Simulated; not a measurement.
# CdAlBr4, a composed functional: a self-consistent calculation at fixed positions

Program: an electronic-structure code (development build), plane waves with its own PAW datasets. The cell is a known structure type with other elements put in, then strained and with its atoms displaced. It was generated, and needn't be a real material.

## Input

Lengths are in Å, energies in eV and positions fractional. Keys for the starting density, mixing and convergence are left out.

```yaml
crystal:
  lattice:
    - [4.46361, 0.020619, 0.008483]
    - [0.020619, 4.461471, -0.015693]
    - [0.014969, -0.02769, 7.879946]
  atoms:
    - { symbol: Cd, position: [0.011404, 0.987699, 0.002376] }
    - { symbol: Al, position: [0.512089, 0.497276, 0.498452] }
    - { symbol: Br, position: [0.50098, 0.998379, 0.497391] }
    - { symbol: Br, position: [0.006727, 0.482491, 0.495547] }
    - { symbol: Br, position: [0.488603, 0.481461, 0.205721] }
    - { symbol: Br, position: [0.50323, 0.487218, 0.780685] }
kpoints:
  mp_grid: { grid: [2, 2, 1], shift: [0, 0, 0] }
magnetization:
  spin_polarized: false
scf:
  occupations: { method: fermi_dirac }
hamiltonian:
  pseudopotentials: { kind: paw }
  xc:
    exchange: hjs_pbesol
    correlation: pbesol
    exx: { coeff: 0.259, omega: 0.25 }
basis:
  ecutwfc: 420
```

## Result

The hybrid ran on the mesh above. Its free energy and density were then corrected to a 4×4×3 mesh, by adding the change that a PBEsol run showed between the two meshes.

- Free energy: -19745.9770 eV per cell, -3290.9962 eV per atom (its zero depends on the PAW datasets)
- Valence electrons: 51
- k-points at the start of the run: 4
- Spin: not polarised

Electrons near each atom are the smooth valence density's integral over a sphere (radii in Å: Cd 1.40, Al 1.40, Br 1.40). The spheres may overlap, only waves up to 11 Å⁻¹ are summed, and the values aren't ionic charges.

| Atom | Electrons |
|---|---|
| Cd 1 | 18.39 |
| Al 2 | 3.34 |
| Br 3 | 6.46 |
| Br 4 | 6.46 |
| Br 5 | 6.15 |
| Br 6 | 6.19 |

Long-wave Fourier components of the smooth valence density, as its integral over the cell times exp(-iG·r), in electrons:

| h k l | d, Å | Re | Im |
|---|---|---|---|
| 0 0 1 | 7.880 | 6.80 | -0.45 |
| 1 0 0 | 4.463 | 5.58 | -1.46 |
| 0 1 0 | 4.461 | 5.62 | -0.15 |
| 0 0 2 | 3.940 | 17.4 | -0.72 |
| 0 1 -1 | 3.894 | 14.5 | 1.71 |
| 1 0 1 | 3.890 | 14.0 | -1.47 |
| 1 0 -1 | 3.877 | 14.8 | -0.73 |
| 0 1 1 | 3.870 | 14.2 | 1.14 |
| 1 1 0 | 3.170 | 14.3 | 0.56 |
| 1 -1 0 | 3.141 | 14.1 | -2.03 |
| 0 1 -2 | 2.963 | 18.0 | 1.28 |
| 1 0 2 | 2.959 | 17.7 | -0.80 |
| 1 0 -2 | 2.948 | 18.0 | -0.98 |
| 1 1 -1 | 2.943 | 19.4 | 0.44 |

This state isn't known to be the ground state.
